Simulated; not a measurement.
# Lu2Cr2O8, a composed functional: a self-consistent calculation at fixed positions

Program: an electronic-structure code (development build), plane waves with its own PAW datasets. The cell is a slab in vacuum. It was generated, and needn't be a real material.

## Input

Lengths are in Å, energies in eV and positions fractional. Keys for the starting density, mixing and convergence are left out.

```yaml
crystal:
  lattice:
    - [5.807841, 0.0, 0.0]
    - [-1.962423, -5.752749, 0.0]
    - [0.0, 0.0, 14.495067]
  atoms:
    - { symbol: Lu, position: [0.359972, 0.658189, 0.268711], spin: 0.0 }
    - { symbol: Lu, position: [0.556877, 0.428357, 0.044282], spin: 0.0 }
    - { symbol: Cr, position: [0.14757, 0.833058, 0.10082], spin: 3.0 }
    - { symbol: Cr, position: [0.731408, 0.227567, 0.185138], spin: 3.0 }
    - { symbol: O, position: [0.264984, 0.088172, 0.05439], spin: 0.0 }
    - { symbol: O, position: [0.82009, 0.197151, 0.08337], spin: 0.0 }
    - { symbol: O, position: [0.885254, 0.721004, 0.060532], spin: 0.0 }
    - { symbol: O, position: [0.57465, 0.408419, 0.200226], spin: 0.0 }
    - { symbol: O, position: [0.654196, 0.96727, 0.241625], spin: 0.0 }
    - { symbol: O, position: [0.313326, 0.643723, 0.111929], spin: 0.0 }
    - { symbol: O, position: [0.020244, 0.311091, 0.235494], spin: 0.0 }
    - { symbol: O, position: [0.122041, 0.845882, 0.217921], spin: 0.0 }
kpoints:
  mp_grid: { grid: [4, 3, 1], shift: [0.0, 0.5, 0.0] }
magnetization:
  spin_polarized: true
scf:
  occupations: { method: gaussian, width: 0.038 }
hamiltonian:
  pseudopotentials: { kind: paw }
  xc: { exchange: pbe, correlation: lyp }
basis:
  ecutwfc: 420
```

## Result

- Free energy: -40750.2554 eV per cell, -3395.8546 eV per atom (its zero depends on the PAW datasets)
- Energy extrapolated to zero smearing: -40750.2516 eV per cell
- Valence electrons: 126
- k-points at the start of the run: 7
- Spin: collinear
- Total spin moment of the cell: about 2.0 μB

Electrons near each atom are the smooth valence density's integral over a sphere (radii in Å: Lu 1.40, Cr 1.40, O 0.95). The spheres may overlap, only waves up to 11 Å⁻¹ are summed, and the values aren't ionic charges. The spin moments are the program's own, from other spheres that don't overlap.

| Atom | Electrons | Spin moment, μB |
|---|---|---|
| Lu 1 | 22.90 | 0.02 |
| Lu 2 | 22.89 | 0.03 |
| Cr 3 | 16.77 | 0.64 |
| Cr 4 | 16.54 | 0.49 |
| O 5 | 5.77 | -0.01 |
| O 6 | 5.73 | 0.00 |
| O 7 | 5.86 | -0.01 |
| O 8 | 5.77 | 0.00 |
| O 9 | 5.71 | 0.02 |
| O 10 | 5.72 | 0.01 |
| O 11 | 5.59 | 0.01 |
| O 12 | 5.68 | 0.02 |

Long-wave Fourier components of the smooth valence density, as its integral over the cell times exp(-iG·r), in electrons:

| h k l | d, Å | Re | Im |
|---|---|---|---|
| 0 0 1 | 14.495 | 61.8 | -86.2 |
| 0 0 2 | 7.247 | -16.9 | -54.1 |
| 0 1 0 | 5.753 | -19.5 | 6.41 |
| 1 0 0 | 5.497 | -22.5 | -6.16 |
| 0 1 1 | 5.347 | -0.57 | 3.30 |
| 0 1 -1 | 5.347 | -19.3 | -16.6 |
| 1 0 1 | 5.140 | -16.8 | 18.0 |
| 1 0 -1 | 5.140 | -1.14 | -8.39 |
| 0 0 3 | 4.832 | -0.79 | -4.10 |
| 1 -1 0 | 4.828 | -10.8 | -6.12 |
| 1 -1 1 | 4.581 | 17.8 | -9.85 |
| 1 -1 -1 | 4.581 | -5.48 | -47.1 |
| 0 1 2 | 4.506 | -9.86 | -10.1 |
| 0 1 -2 | 4.506 | 3.16 | -13.6 |

This state isn't known to be the ground state.
